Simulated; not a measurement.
# Sr2Cd4Zn, PBEsol: a self-consistent calculation at fixed positions

Program: an electronic-structure code (development build), plane waves with its own PAW datasets. The cell is a crystal's, with a point defect. It was generated, and needn't be a real material.

## Input

Lengths are in Å, energies in eV and positions fractional. Keys for the starting density, mixing and convergence are left out.

```yaml
crystal:
  lattice:
    - [-2.796051, 4.21424, 4.417122]
    - [5.389457, -0.064901, -0.059498]
    - [2.693053, 4.141835, -4.410011]
  atoms:
    - { symbol: Sr, position: [0.303923, 0.032056, 0.216402] }
    - { symbol: Sr, position: [0.702841, 0.933355, 0.78618] }
    - { symbol: Cd, position: [0.878929, 0.340614, 0.211203] }
    - { symbol: Cd, position: [0.269618, 0.333771, 0.610797] }
    - { symbol: Cd, position: [0.102158, 0.68324, 0.789006] }
    - { symbol: Cd, position: [0.729177, 0.657152, 0.394969] }
    - { symbol: Zn, position: [0.615868, 0.389551, 0.82559] }
kpoints:
  mp_grid: { grid: [3, 4, 3], shift: [0.5, 0.0, 0.0] }
magnetization:
  spin_polarized: false
scf:
  occupations: { method: fermi_dirac }
  lower_state_search: "off"
hamiltonian:
  pseudopotentials: { kind: paw }
  xc: pbesol
basis:
  ecutwfc: 420
```

## Result

- Free energy: -43002.4323 eV per cell, -6143.2046 eV per atom (its zero depends on the PAW datasets)
- Energy extrapolated to zero smearing: -43002.3623 eV per cell
- Valence electrons: 112
- k-points at the start of the run: 19
- Spin: not polarised

Electrons near each atom are the smooth valence density's integral over a sphere (radii in Å: Sr 1.40, Cd 1.40, Zn 1.40). The spheres may overlap, only waves up to 11 Å⁻¹ are summed, and the values aren't ionic charges.

| Atom | Electrons |
|---|---|
| Sr 1 | 7.98 |
| Sr 2 | 8.07 |
| Cd 3 | 18.72 |
| Cd 4 | 18.79 |
| Cd 5 | 18.69 |
| Cd 6 | 18.71 |
| Zn 7 | 11.46 |

Long-wave Fourier components of the smooth valence density, as its integral over the cell times exp(-iG·r), in electrons:

| h k l | d, Å | Re | Im |
|---|---|---|---|
| 1 0 0 | 6.052 | 9.81 | 8.93 |
| 0 0 1 | 6.044 | -10.9 | 10.1 |
| 1 -1 -1 | 4.636 | -29.3 | -10.1 |
| 1 -1 0 | 4.579 | 0.99 | -14.8 |
| 0 1 0 | 4.545 | -28.3 | -4.40 |
| 0 1 1 | 4.478 | 0.22 | -7.20 |
| 1 0 -1 | 4.383 | -17.9 | 8.31 |
| 1 0 1 | 4.177 | 27.4 | -1.99 |
| 2 -1 -1 | 3.198 | -17.4 | 0.40 |
| 1 -1 -2 | 3.161 | 8.44 | 5.80 |
| 2 -1 0 | 3.137 | -21.9 | 3.40 |
| 0 1 -1 | 3.135 | 13.9 | 2.24 |
| 1 -1 1 | 3.106 | -24.2 | 0.14 |
| 1 1 0 | 3.105 | -12.7 | -1.51 |

This state isn't known to be the ground state.
